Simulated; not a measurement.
# Ge4Bi2, a composed functional: a self-consistent calculation at fixed positions

Program: an electronic-structure code (development build), plane waves with its own PAW datasets. The cell is a known structure type with other elements put in, then strained and with its atoms displaced. It was generated, and needn't be a real material.

## Input

Lengths are in Å, energies in eV and positions fractional. Keys for the starting density, mixing and convergence are left out.

```yaml
crystal:
  lattice:
    - [-0.039322, 4.299872, -0.004521]
    - [4.217847, -0.039322, 0.003706]
    - [2.083021, 2.13789, -7.185451]
  atoms:
    - { symbol: Ge, position: [0.463037, 0.384966, 0.168203] }
    - { symbol: Ge, position: [0.178774, 0.658926, 0.651874] }
    - { symbol: Ge, position: [0.314618, 0.830523, 0.354311] }
    - { symbol: Ge, position: [0.621559, 0.597732, 0.830236] }
    - { symbol: Bi, position: [0.984012, 0.050051, 0.006802] }
    - { symbol: Bi, position: [0.758108, 0.233322, 0.47829] }
kpoints:
  mp_grid: { grid: [5, 5, 3], shift: [0.0, 0.5, 0.0] }
magnetization:
  spin_polarized: false
scf:
  occupations: { method: fermi_dirac, width: 0.0404 }
  lower_state_search: "off"
hamiltonian:
  pseudopotentials: { kind: paw }
  xc:
    exchange: { pbe: { weight: 1.0, kappa: 0.602, mu: 0.2172 } }
    correlation: lyp
basis:
  ecutwfc: 420
```

## Result

- Free energy: -41891.2048 eV per cell, -6981.8675 eV per atom (its zero depends on the PAW datasets)
- Energy extrapolated to zero smearing: -41891.1942 eV per cell
- Valence electrons: 86
- k-points at the start of the run: 38
- Spin: not polarised

Electrons near each atom are the smooth valence density's integral over a sphere (radii in Å: Ge 1.40, Bi 1.40). The spheres may overlap, only waves up to 11 Å⁻¹ are summed, and the values aren't ionic charges.

| Atom | Electrons |
|---|---|
| Ge 1 | 13.14 |
| Ge 2 | 13.28 |
| Ge 3 | 13.32 |
| Ge 4 | 13.05 |
| Bi 5 | 12.87 |
| Bi 6 | 12.86 |

Long-wave Fourier components of the smooth valence density, as its integral over the cell times exp(-iG·r), in electrons:

| h k l | d, Å | Re | Im |
|---|---|---|---|
| 0 0 1 | 7.185 | -2.64 | -1.99 |
| 1 0 1 | 4.121 | -7.17 | 14.8 |
| 1 0 0 | 4.117 | -7.81 | -3.92 |
| 0 1 0 | 4.048 | -7.32 | 4.85 |
| 0 1 1 | 4.045 | -13.2 | -15.5 |
| 0 0 2 | 3.592 | 0.91 | 1.84 |
| 1 0 2 | 3.203 | 7.58 | 5.53 |
| 1 0 -1 | 3.196 | 6.37 | -2.84 |
| 0 1 -1 | 3.168 | 11.6 | 4.31 |
| 0 1 2 | 3.163 | 8.44 | -6.35 |
| 1 -1 0 | 3.039 | -1.75 | -1.36 |
| 1 1 1 | 2.983 | -0.65 | -8.07 |
| 1 -1 1 | 2.801 | 29.3 | 0.32 |
| 1 -1 -1 | 2.796 | 37.2 | -2.53 |

This state isn't known to be the ground state.
